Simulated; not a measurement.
# U2Au4Si4, PBE: a self-consistent calculation at fixed positions

Program: an electronic-structure code (development build), plane waves with its own PAW datasets. The cell is a known structure type with other elements put in, at an estimated volume. It was generated, and needn't be a real material.

## Input

Lengths are in Å, energies in eV and positions fractional. Keys for the starting density, mixing and convergence are left out.

```yaml
crystal:
  lattice:
    - [0.0, 4.25425143, 0.0]
    - [4.25425143, 0.0, 0.0]
    - [4.25425143, 4.25425143, -10.20279735]
  atoms:
    - { symbol: U, position: [0.0, 0.0, 0.0], spin: 2.0 }
    - { symbol: U, position: [0.0, 0.0, 0.5], spin: -2.0 }
    - { symbol: Au, position: [0.75, 0.25, 0.25], spin: 0.0 }
    - { symbol: Au, position: [0.75, 0.25, 0.75], spin: 0.0 }
    - { symbol: Au, position: [0.25, 0.75, 0.25], spin: 0.0 }
    - { symbol: Au, position: [0.25, 0.75, 0.75], spin: 0.0 }
    - { symbol: Si, position: [0.3312, 0.3312, 0.1688], spin: 0.0 }
    - { symbol: Si, position: [0.3312, 0.3312, 0.6688], spin: 0.0 }
    - { symbol: Si, position: [0.6688, 0.6688, 0.3312], spin: 0.0 }
    - { symbol: Si, position: [0.6688, 0.6688, 0.8312], spin: 0.0 }
kpoints:
  mp_grid: { grid: [5, 5, 2], shift: [0.0, 0.0, 0.5] }
magnetization:
  spin_polarized: true
scf:
  occupations: { method: cold, width: 0.0233 }
hamiltonian:
  pseudopotentials: { kind: paw }
  xc: pbe
basis:
  ecutwfc: 420
```

## Result

- Free energy: -83316.1916 eV per cell, -8331.6192 eV per atom (its zero depends on the PAW datasets)
- Energy extrapolated to zero smearing: -83316.1916 eV per cell
- Valence electrons: 120
- k-points at the start of the run: 25 (the crystal's symmetry wasn't imposed)
- Spin: collinear
- Total spin moment of the cell: about -0.1 μB

Electrons near each atom are the smooth valence density's integral over a sphere (radii in Å: U 1.40, Au 1.40, Si 1.40). The spheres may overlap, only waves up to 11 Å⁻¹ are summed, and the values aren't ionic charges. The spin moments are the program's own, from other spheres that don't overlap.

| Atom | Electrons | Spin moment, μB |
|---|---|---|
| U 1 | 10.83 | 2.57 |
| U 2 | 10.83 | -2.59 |
| Au 3 | 18.55 | 0.00 |
| Au 4 | 18.55 | 0.00 |
| Au 5 | 18.55 | 0.00 |
| Au 6 | 18.55 | 0.00 |
| Si 7 | 4.25 | -0.01 |
| Si 8 | 4.25 | 0.01 |
| Si 9 | 4.25 | 0.01 |
| Si 10 | 4.25 | -0.01 |

Long-wave Fourier components of the smooth valence density, as the integral over the cell of the density times exp(-iG·r), in electrons:

| h k l | d, Å | Re | Im |
|---|---|---|---|
| 0 0 2 | 5.101 | -49.0 | 0.00 |
| 0 1 0 | 3.927 | 11.9 | 0.00 |
| 0 1 2 | 3.927 | 11.9 | 0.00 |
| 1 0 0 | 3.927 | 11.9 | 0.00 |
| 1 0 2 | 3.927 | 11.9 | 0.00 |
| 1 1 2 | 3.008 | -31.5 | 0.00 |
| 1 -1 0 | 3.008 | -31.5 | 0.00 |
| 0 1 4 | 2.656 | 11.6 | 0.00 |
| 0 1 -2 | 2.656 | 11.6 | 0.00 |
| 1 0 4 | 2.656 | 11.6 | 0.00 |
| 1 0 -2 | 2.656 | 11.6 | 0.00 |
| 1 1 0 | 2.591 | 47.3 | 0.00 |
| 1 1 4 | 2.591 | 47.3 | 0.00 |
| 1 -1 2 | 2.591 | 47.3 | 0.00 |

This state isn't known to be the ground state. An open f shell has many self-consistent states, and a run often ends in a higher one.
